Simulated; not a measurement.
# Ni3Zr, a composed functional: a self-consistent calculation at fixed positions

Program: an electronic-structure code (development build), plane waves with its own PAW datasets. The cell is a known structure type with other elements put in, at an estimated volume. It was generated, and needn't be a real material.

## Input

Lengths are in Å, energies in eV and positions fractional. Keys for the starting density, mixing and convergence are left out.

```yaml
crystal:
  lattice:
    - [3.71277915, 0.0, 0.0]
    - [0.0, 3.71277915, 0.0]
    - [0.0, 0.0, 3.71277915]
  atoms:
    - { symbol: Ni, position: [0.0, 0.5, 0.5] }
    - { symbol: Ni, position: [0.5, 0.0, 0.5] }
    - { symbol: Ni, position: [0.5, 0.5, 0.0] }
    - { symbol: Zr, position: [0.0, 0.0, 0.0] }
kpoints:
  mp_grid: { grid: [5, 5, 5], shift: [0.5, 0.5, 0.5] }
magnetization:
  spin_polarized: false
scf:
  occupations: { method: fermi_dirac, width: 0.1227 }
  lower_state_search: "off"
hamiltonian:
  pseudopotentials: { kind: paw }
  xc: { exchange: { b88: 0.44, pbe: 0.56 }, correlation: pbe }
basis:
  ecutwfc: 420
```

## Result

- Free energy: -21721.9009 eV per cell, -5430.4752 eV per atom (its zero depends on the PAW datasets)
- Energy extrapolated to zero smearing: -21721.8650 eV per cell
- Valence electrons: 66
- k-points at the start of the run: 10
- Spin: not polarised

Electrons near each atom are the smooth valence density's integral over a sphere (radii in Å: Ni 1.38, Zr 1.40). The spheres may overlap, only waves up to 11 Å⁻¹ are summed, and the values aren't ionic charges.

| Atom | Electrons |
|---|---|
| Ni 1 | 17.92 |
| Ni 2 | 17.92 |
| Ni 3 | 17.92 |
| Zr 4 | 10.34 |

Long-wave Fourier components of the smooth valence density, as the integral over the cell of the density times exp(-iG·r), in electrons:

| h k l | d, Å | Re | Im |
|---|---|---|---|
| 0 0 1 | 3.713 | -7.53 | 0.00 |
| 0 1 0 | 3.713 | -7.53 | 0.00 |
| 1 0 0 | 3.713 | -7.53 | 0.00 |
| 0 1 1 | 2.625 | -7.68 | 0.00 |
| 0 1 -1 | 2.625 | -7.68 | 0.00 |
| 1 0 1 | 2.625 | -7.68 | 0.00 |
| 1 0 -1 | 2.625 | -7.68 | 0.00 |
| 1 1 0 | 2.625 | -7.68 | 0.00 |
| 1 -1 0 | 2.625 | -7.68 | 0.00 |
| 1 1 1 | 2.144 | 36.7 | 0.00 |
| 1 1 -1 | 2.144 | 36.7 | 0.00 |
| 1 -1 1 | 2.144 | 36.7 | 0.00 |
| 1 -1 -1 | 2.144 | 36.7 | 0.00 |
| 0 0 2 | 1.856 | 32.0 | 0.00 |

This state isn't known to be the ground state. Spin polarisation was switched off, and a magnetic state may lie much lower.
